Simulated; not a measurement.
# Fe9Th3, PBE: a self-consistent calculation at fixed positions

Program: an electronic-structure code (development build), plane waves with its own PAW datasets. The cell is a known structure type with other elements put in, then strained and with its atoms displaced. It was generated, and needn't be a real material.

## Input

Lengths are in Å, energies in eV and positions fractional. Keys for the starting density, mixing and convergence are left out.

```yaml
crystal:
  lattice:
    - [5.351461, -0.015091, 0.110706]
    - [-2.6888, 4.443606, 0.008521]
    - [-2.503606, 1.603808, 8.358727]
  atoms:
    - { symbol: Fe, position: [0.560488, 0.415537, 0.2382] }
    - { symbol: Fe, position: [0.593526, 0.935745, 0.249689] }
    - { symbol: Fe, position: [0.022942, 0.4076, 0.226948] }
    - { symbol: Fe, position: [0.440781, 0.570579, 0.761611] }
    - { symbol: Fe, position: [0.975186, 0.60118, 0.76026] }
    - { symbol: Fe, position: [0.386783, 0.04461, 0.762248] }
    - { symbol: Fe, position: [0.363152, 0.678777, 0.006645] }
    - { symbol: Fe, position: [0.620498, 0.279582, 0.990028] }
    - { symbol: Th, position: [0.00736, 0.993593, 0.012206] }
    - { symbol: Fe, position: [0.491883, 0.479922, 0.497368] }
    - { symbol: Th, position: [0.138465, 0.845573, 0.418864] }
    - { symbol: Th, position: [0.876512, 0.1511, 0.573411] }
kpoints:
  mp_grid: { grid: [4, 4, 2], shift: [0.5, 0.5, 0.0] }
magnetization:
  spin_polarized: false
scf:
  occupations: { method: fermi_dirac }
  lower_state_search: "off"
hamiltonian:
  pseudopotentials: { kind: paw }
  xc: pbe
basis:
  ecutwfc: 420
```

## Result

- Free energy: -80023.3155 eV per cell, -6668.6096 eV per atom (its zero depends on the PAW datasets)
- Energy extrapolated to zero smearing: -80022.8901 eV per cell
- Valence electrons: 180
- k-points at the start of the run: 16
- Spin: not polarised

Electrons near each atom are the smooth valence density's integral over a sphere (radii in Å: Fe 1.40, Th 1.40). The spheres may overlap, only waves up to 11 Å⁻¹ are summed, and the values aren't ionic charges.

| Atom | Electrons |
|---|---|
| Fe 1 | 15.81 |
| Fe 2 | 15.87 |
| Fe 3 | 15.79 |
| Fe 4 | 15.73 |
| Fe 5 | 15.78 |
| Fe 6 | 15.94 |
| Fe 7 | 15.84 |
| Fe 8 | 15.85 |
| Th 9 | 8.59 |
| Fe 10 | 15.67 |
| Th 11 | 8.74 |
| Th 12 | 8.72 |

Long-wave Fourier components of the smooth valence density, as the integral over the cell of the density times exp(-iG·r), in electrons:

| h k l | d, Å | Re | Im |
|---|---|---|---|
| 0 0 1 | 8.385 | 13.9 | -1.08 |
| 1 0 0 | 4.533 | -36.0 | -3.56 |
| 1 -1 -1 | 4.502 | -33.8 | -0.11 |
| 0 1 0 | 4.346 | -27.8 | -1.31 |
| 1 -1 0 | 4.344 | -12.2 | -1.93 |
| 1 0 -1 | 4.224 | -22.8 | -1.67 |
| 0 1 1 | 4.220 | -10.5 | 0.00 |
| 0 0 2 | 4.192 | -25.3 | 0.23 |
| 1 0 1 | 3.787 | 10.3 | -0.45 |
| 1 -1 -2 | 3.672 | 6.87 | 2.41 |
| 0 1 -1 | 3.576 | 14.1 | -0.09 |
| 1 -1 1 | 3.428 | -3.07 | 1.93 |
| 0 1 2 | 3.375 | -1.71 | -1.40 |
| 1 0 -2 | 3.299 | -8.08 | 4.06 |

This state isn't known to be the ground state. Spin polarisation was switched off, and a magnetic state may lie much lower.
